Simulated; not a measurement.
# Sr2Ni2O8, r2SCAN: a self-consistent calculation at fixed positions

Program: an electronic-structure code (development build), plane waves with its own PAW datasets. The cell is a known structure type with other elements put in, at an estimated volume. It was generated, and needn't be a real material.

## Input

Lengths are in Å, energies in eV and positions fractional. Keys for the starting density, mixing and convergence are left out.

```yaml
crystal:
  lattice:
    - [-0.08617477, 0.0, 5.15883637]
    - [5.08462091, 0.0, 0.0]
    - [2.49922307, 5.43807586, 2.57941818]
  atoms:
    - { symbol: Sr, position: [0.3883, 0.6383, 0.2234] }
    - { symbol: Sr, position: [0.6117, 0.3617, 0.7766] }
    - { symbol: Ni, position: [0.8784, 0.1284, 0.2432] }
    - { symbol: Ni, position: [0.1216, 0.8716, 0.7568] }
    - { symbol: O, position: [0.2485, 0.9425, 0.927] }
    - { symbol: O, position: [0.8245, 0.6305, 0.927] }
    - { symbol: O, position: [0.7515, 0.0575, 0.073] }
    - { symbol: O, position: [0.1755, 0.3695, 0.073] }
    - { symbol: O, position: [0.6062, 0.2822, 0.4356] }
    - { symbol: O, position: [0.9582, 0.7822, 0.4356] }
    - { symbol: O, position: [0.3938, 0.7178, 0.5644] }
    - { symbol: O, position: [0.0418, 0.2178, 0.5644] }
kpoints:
  mp_grid: { grid: [4, 4, 4], shift: [0.0, 0.0, 0.5] }
magnetization:
  spin_polarized: false
scf:
  occupations: { method: fermi_dirac }
  lower_state_search: "off"
hamiltonian:
  pseudopotentials: { kind: paw }
  xc: r2scan
basis:
  ecutwfc: 500
```

## Result

- Free energy: -23337.9902 eV per cell, -1944.8325 eV per atom (its zero depends on the PAW datasets)
- Energy extrapolated to zero smearing: -23337.8518 eV per cell
- Valence electrons: 104
- k-points at the start of the run: 22
- Spin: not polarised

Electrons near each atom are the smooth valence density's integral over a sphere (radii in Å: Sr 1.40, Ni 1.38, O 0.95). The spheres may overlap, only waves up to 11 Å⁻¹ are summed, and the values aren't ionic charges.

| Atom | Electrons |
|---|---|
| Sr 1 | 8.31 |
| Sr 2 | 8.31 |
| Ni 3 | 19.37 |
| Ni 4 | 19.37 |
| O 5 | 5.71 |
| O 6 | 5.71 |
| O 7 | 5.71 |
| O 8 | 5.71 |
| O 9 | 5.50 |
| O 10 | 5.50 |
| O 11 | 5.50 |
| O 12 | 5.50 |

Long-wave Fourier components of the smooth valence density, as its integral over the cell times exp(-iG·r), in electrons:

| h k l | d, Å | Re | Im |
|---|---|---|---|
| 0 0 1 | 5.438 | 3.29 | 0.00 |
| 1 0 1 | 4.661 | 18.7 | 0.00 |
| 1 0 0 | 4.661 | 18.7 | 0.00 |
| 0 1 0 | 4.606 | 15.2 | 0.00 |
| 0 1 1 | 4.606 | -15.2 | 0.00 |
| 1 -1 1 | 3.032 | 37.1 | 0.00 |
| 1 -1 -1 | 3.032 | -37.1 | 0.00 |
| 1 1 0 | 2.997 | 36.6 | 0.00 |
| 1 1 2 | 2.997 | -36.6 | 0.00 |
| 1 0 2 | 2.966 | -13.8 | 0.00 |
| 1 0 -1 | 2.966 | -13.8 | 0.00 |
| 0 1 2 | 2.952 | -18.0 | 0.00 |
| 0 1 -1 | 2.952 | 18.0 | 0.00 |
| 0 0 2 | 2.719 | -11.6 | 0.00 |

This state isn't known to be the ground state.
